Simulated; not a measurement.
# ReS6PbSr2, r2SCAN: a self-consistent calculation at fixed positions

Program: an electronic-structure code (development build), plane waves with its own PAW datasets. The cell is disordered. It was generated, and needn't be a real material.

## Input

Lengths are in Å, energies in eV and positions fractional. Keys for the starting density, mixing and convergence are left out.

```yaml
crystal:
  lattice:
    - [5.732252, 0.257337, 0.987486]
    - [0.054522, 6.082736, -0.636264]
    - [-0.466092, -0.002869, 6.028519]
  atoms:
    - { symbol: Re, position: [0.406834, 0.191024, 0.762067] }
    - { symbol: S, position: [0.415501, 0.572145, 0.997682] }
    - { symbol: S, position: [0.949461, 0.230797, 0.721571] }
    - { symbol: S, position: [0.518237, 0.912375, 0.130171] }
    - { symbol: S, position: [0.675274, 0.334571, 0.428593] }
    - { symbol: Pb, position: [0.875917, 0.579559, 0.034862] }
    - { symbol: S, position: [0.799911, 0.158287, 0.07022] }
    - { symbol: S, position: [0.180691, 0.832918, 0.839968] }
    - { symbol: Sr, position: [0.201415, 0.283126, 0.298953] }
    - { symbol: Sr, position: [0.773822, 0.789885, 0.583681] }
kpoints:
  mp_grid: { grid: [3, 3, 3], shift: [0.0, 0.5, 0.0] }
magnetization:
  spin_polarized: false
scf:
  occupations: { method: fermi_dirac }
  lower_state_search: "off"
hamiltonian:
  pseudopotentials: { kind: paw }
  xc: r2scan
basis:
  ecutwfc: 500
```

## Result

- Free energy: -35345.5890 eV per cell, -3534.5589 eV per atom (its zero depends on the PAW datasets)
- Energy extrapolated to zero smearing: -35345.4846 eV per cell
- Valence electrons: 85
- k-points at the start of the run: 14
- Spin: not polarised

Electrons near each atom are the smooth valence density's integral over a sphere (radii in Å: Re 1.40, S 1.32, Pb 1.40, Sr 1.40). The spheres may overlap, only waves up to 11 Å⁻¹ are summed, and the values aren't ionic charges.

| Atom | Electrons |
|---|---|
| Re 1 | 13.32 |
| S 2 | 5.43 |
| S 3 | 5.41 |
| S 4 | 5.45 |
| S 5 | 5.40 |
| Pb 6 | 12.14 |
| S 7 | 5.50 |
| S 8 | 5.34 |
| Sr 9 | 8.15 |
| Sr 10 | 8.06 |

Long-wave Fourier components of the smooth valence density, as its integral over the cell times exp(-iG·r), in electrons:

| h k l | d, Å | Re | Im |
|---|---|---|---|
| 0 1 0 | 6.076 | -2.32 | -10.7 |
| 0 0 1 | 5.984 | 13.1 | 7.85 |
| 1 0 0 | 5.791 | -1.98 | 5.43 |
| 0 1 -1 | 4.516 | -7.37 | -1.24 |
| 1 0 1 | 4.380 | 5.74 | -4.66 |
| 1 1 0 | 4.290 | -17.1 | 0.85 |
| 1 -1 0 | 4.100 | 2.84 | -10.1 |
| 0 1 1 | 4.049 | -3.96 | 13.3 |
| 1 0 -1 | 3.973 | -2.01 | 2.77 |
| 1 -1 1 | 3.632 | 0.75 | -1.08 |
| 1 1 -1 | 3.494 | 5.14 | -3.13 |
| 1 1 1 | 3.479 | -5.39 | -2.51 |
| 1 -1 -1 | 3.178 | -17.7 | -5.08 |
| 0 2 0 | 3.038 | -13.8 | -5.75 |

This state isn't known to be the ground state.
